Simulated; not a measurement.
# Cu2I2, PBE: a self-consistent calculation at fixed positions

Program: an electronic-structure code (development build), plane waves with its own PAW datasets. The cell is strained, with displaced atoms. It was generated, and needn't be a real material.

## Input

Lengths are in Å, energies in eV and positions fractional. Keys for the starting density, mixing and convergence are left out.

```yaml
crystal:
  lattice:
    - [-2.753733, -0.052577, 2.986124]
    - [2.956797, -0.062094, 3.189189]
    - [-0.009517, 6.226572, -0.11467]
  atoms:
    - { symbol: Cu, position: [0.01641, 0.459019, 0.21873] }
    - { symbol: Cu, position: [0.451679, 0.019084, 0.760574] }
    - { symbol: I, position: [0.974853, 0.034159, 0.02016] }
    - { symbol: I, position: [0.431786, 0.461103, 0.465438] }
kpoints:
  mp_grid: { grid: [5, 4, 3], shift: [0.5, 0.0, 0.5] }
magnetization:
  spin_polarized: false
scf:
  occupations: { method: fermi_dirac }
  lower_state_search: "off"
hamiltonian:
  pseudopotentials: { kind: paw }
  xc: pbe
basis:
  ecutwfc: 420
```

## Result

- Free energy: -28275.5159 eV per cell, -7068.8790 eV per atom (its zero depends on the PAW datasets)
- Energy extrapolated to zero smearing: -28275.5159 eV per cell
- Valence electrons: 72
- k-points at the start of the run: 31
- Spin: not polarised

Electrons near each atom are the smooth valence density's integral over a sphere (radii in Å: Cu 1.40, I 1.40). The spheres may overlap, only waves up to 11 Å⁻¹ are summed, and the values aren't ionic charges.

| Atom | Electrons |
|---|---|
| Cu 1 | 19.01 |
| Cu 2 | 18.34 |
| I 3 | 15.32 |
| I 4 | 15.24 |

Long-wave Fourier components of the smooth valence density, as its integral over the cell times exp(-iG·r), in electrons:

| h k l | d, Å | Re | Im |
|---|---|---|---|
| 0 0 1 | 6.223 | 4.82 | -4.74 |
| 0 1 0 | 4.335 | 0.50 | -12.1 |
| 1 0 0 | 4.049 | 1.61 | -9.78 |
| 0 1 -1 | 3.603 | 23.3 | -32.0 |
| 0 1 1 | 3.513 | 17.0 | 30.5 |
| 1 0 -1 | 3.430 | 20.7 | 34.5 |
| 1 0 1 | 3.358 | 24.8 | -23.1 |
| 0 0 2 | 3.112 | -8.80 | -1.89 |
| 1 1 0 | 3.080 | -10.7 | 0.90 |
| 1 -1 0 | 2.850 | -7.83 | 4.50 |
| 1 1 -1 | 2.802 | -3.14 | -3.94 |
| 1 1 1 | 2.721 | 0.10 | -9.65 |
| 1 -1 1 | 2.593 | 7.46 | -0.64 |
| 1 -1 -1 | 2.590 | -14.7 | 4.99 |

This state isn't known to be the ground state.
